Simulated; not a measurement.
# O6Bi2TeCl, HSE06: a self-consistent calculation at fixed positions

Program: an electronic-structure code (development build), plane waves with its own PAW datasets. The cell is a known structure type with other elements put in, then strained and with its atoms displaced. It was generated, and needn't be a real material.

## Input

Lengths are in Å, energies in eV and positions fractional. Keys for the starting density, mixing and convergence are left out.

```yaml
crystal:
  lattice:
    - [0.215362, 4.175233, 4.140723]
    - [4.142507, 0.233456, 4.122629]
    - [4.235619, 4.250251, 0.140344]
  atoms:
    - { symbol: O, position: [0.733283, 0.269098, 0.264322] }
    - { symbol: O, position: [0.250592, 0.75239, 0.254681] }
    - { symbol: O, position: [0.247194, 0.721397, 0.782662] }
    - { symbol: O, position: [0.723832, 0.282977, 0.727038] }
    - { symbol: O, position: [0.290787, 0.254, 0.743776] }
    - { symbol: O, position: [0.762336, 0.735686, 0.253529] }
    - { symbol: Bi, position: [0.247666, 0.233887, 0.248664] }
    - { symbol: Bi, position: [0.75954, 0.74955, 0.762777] }
    - { symbol: Te, position: [0.445787, 0.535624, 0.503183] }
    - { symbol: Cl, position: [0.01035, 0.001871, 0.023175] }
kpoints:
  mp_grid: { grid: [2, 2, 2], shift: [0, 0, 0] }
magnetization:
  spin_polarized: false
scf:
  occupations: { method: fermi_dirac }
hamiltonian:
  pseudopotentials: { kind: paw }
  xc: hse06
basis:
  ecutwfc: 420
```

## Result

The hybrid ran on the mesh above. Its free energy and density were then corrected to a 4×4×4 mesh, by adding the change that a PBE run showed between the two meshes.

- Free energy: -36249.5845 eV per cell, -3624.9584 eV per atom (its zero depends on the PAW datasets)
- Valence electrons: 89
- k-points at the start of the run: 8
- Spin: not polarised

Electrons near each atom are the smooth valence density's integral over a sphere (radii in Å: O 0.95, Bi 1.40, Te 1.40, Cl 1.28). The spheres may overlap, only waves up to 11 Å⁻¹ are summed, and the values aren't ionic charges.

| Atom | Electrons |
|---|---|
| O 1 | 5.61 |
| O 2 | 5.78 |
| O 3 | 5.65 |
| O 4 | 5.58 |
| O 5 | 5.79 |
| O 6 | 5.56 |
| Bi 7 | 12.32 |
| Bi 8 | 12.33 |
| Te 9 | 15.39 |
| Cl 10 | 6.31 |

Long-wave Fourier components of the smooth valence density, as its integral over the cell times exp(-iG·r), in electrons:

| h k l | d, Å | Re | Im |
|---|---|---|---|
| 1 1 1 | 4.936 | -12.8 | -2.05 |
| 0 0 1 | 4.716 | -6.80 | -0.58 |
| 1 0 0 | 4.603 | -7.83 | -4.19 |
| 0 1 0 | 4.576 | -8.87 | 2.63 |
| 1 0 1 | 4.085 | 5.78 | -0.09 |
| 0 1 1 | 4.072 | 6.18 | -2.71 |
| 1 1 0 | 4.058 | 6.46 | 2.33 |
| 1 1 2 | 2.998 | 18.9 | -1.09 |
| 2 1 1 | 2.934 | 18.1 | 4.09 |
| 1 2 1 | 2.915 | 18.4 | -0.95 |
| 1 0 -1 | 2.835 | 17.6 | 3.39 |
| 0 1 -1 | 2.827 | 17.4 | 2.55 |
| 1 -1 0 | 2.782 | 16.3 | -0.12 |
| 2 1 2 | 2.547 | -1.17 | -3.89 |

This state isn't known to be the ground state.
